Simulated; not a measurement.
# Bi2V4O8Li2, PBE +U: a self-consistent calculation at fixed positions

Program: an electronic-structure code (development build), plane waves with its own PAW datasets. The cell is a known structure type with other elements put in, at an estimated volume. It was generated, and needn't be a real material.

## Input

Lengths are in Å, energies in eV and positions fractional. Keys for the starting density, mixing and convergence are left out.

```yaml
crystal:
  lattice:
    - [6.92935727, 0.0, 0.0]
    - [0.0, 6.92935727, 0.0]
    - [0.0, 0.0, 4.36733304]
  atoms:
    - { symbol: Bi, position: [0.25, 0.25, 0.4956] }
    - { symbol: Bi, position: [0.75, 0.75, 0.5044] }
    - { symbol: V, position: [0.0, 0.0, 0.0] }
    - { symbol: V, position: [0.5, 0.0, 0.0] }
    - { symbol: V, position: [0.5, 0.5, 0.0] }
    - { symbol: V, position: [0.0, 0.5, 0.0] }
    - { symbol: O, position: [0.25, 0.9778, 0.235] }
    - { symbol: O, position: [0.5222, 0.25, 0.235] }
    - { symbol: O, position: [0.25, 0.5222, 0.235] }
    - { symbol: O, position: [0.9778, 0.25, 0.235] }
    - { symbol: O, position: [0.75, 0.0222, 0.765] }
    - { symbol: O, position: [0.0222, 0.75, 0.765] }
    - { symbol: O, position: [0.75, 0.4778, 0.765] }
    - { symbol: O, position: [0.4778, 0.75, 0.765] }
    - { symbol: Li, position: [0.75, 0.25, 0.5] }
    - { symbol: Li, position: [0.25, 0.75, 0.5] }
kpoints:
  mp_grid: { grid: [3, 3, 4], shift: [0.5, 0.5, 0.0] }
magnetization:
  spin_polarized: true
scf:
  occupations: { method: fermi_dirac, width: 0.0212 }
hamiltonian:
  pseudopotentials: { kind: paw }
  xc: pbe
  hubbard:
    projectors: all-electron-ortho-atomic
    sites: [{ species: V, l: d, u_eff: 6.43 }]
basis:
  ecutwfc: 420
```

## Result

- Free energy: -41383.6614 eV per cell, -2586.4788 eV per atom (its zero depends on the PAW datasets)
- Energy extrapolated to zero smearing: -41383.6614 eV per cell
- Valence electrons: 136
- k-points at the start of the run: 19 (the crystal's symmetry wasn't imposed)
- Spin: collinear
- Total spin moment of the cell: about 0.0 μB

Electrons near each atom are the smooth valence density's integral over a sphere (radii in Å: Bi 1.40, V 1.40, O 0.95, Li 1.40). The spheres may overlap, only waves up to 11 Å⁻¹ are summed, and the values aren't ionic charges. The spin moments are the program's own, from other spheres that don't overlap.

| Atom | Electrons | Spin moment, μB |
|---|---|---|
| Bi 1 | 12.91 | 0.00 |
| Bi 2 | 12.91 | 0.00 |
| V 3 | 12.41 | 2.06 |
| V 4 | 12.41 | -2.06 |
| V 5 | 12.41 | -2.06 |
| V 6 | 12.41 | 2.06 |
| O 7 | 5.75 | 0.00 |
| O 8 | 5.75 | 0.06 |
| O 9 | 5.75 | 0.00 |
| O 10 | 5.75 | -0.06 |
| O 11 | 5.75 | 0.00 |
| O 12 | 5.75 | -0.06 |
| O 13 | 5.75 | 0.00 |
| O 14 | 5.75 | 0.06 |
| Li 15 | 3.71 | 0.00 |
| Li 16 | 3.71 | 0.00 |

Long-wave Fourier components of the smooth valence density, as its integral over the cell times exp(-iG·r), in electrons:

| h k l | d, Å | Re | Im |
|---|---|---|---|
| 1 1 0 | 4.900 | -11.5 | 0.00 |
| 1 -1 0 | 4.900 | 11.5 | 0.00 |
| 0 0 1 | 4.367 | 19.0 | 0.00 |
| 0 1 1 | 3.695 | -17.7 | 0.00 |
| 0 1 -1 | 3.695 | 17.7 | 0.00 |
| 1 0 1 | 3.695 | -17.7 | 0.00 |
| 1 0 -1 | 3.695 | 17.7 | 0.00 |
| 0 2 0 | 3.465 | 13.6 | 0.00 |
| 2 0 0 | 3.465 | 13.6 | 0.00 |
| 1 1 1 | 3.260 | 13.6 | 0.00 |
| 1 1 -1 | 3.260 | 13.6 | 0.00 |
| 1 -1 1 | 3.260 | -13.6 | 0.00 |
| 1 -1 -1 | 3.260 | -13.6 | 0.00 |
| 0 2 1 | 2.714 | 48.7 | 0.00 |

This state isn't known to be the ground state.
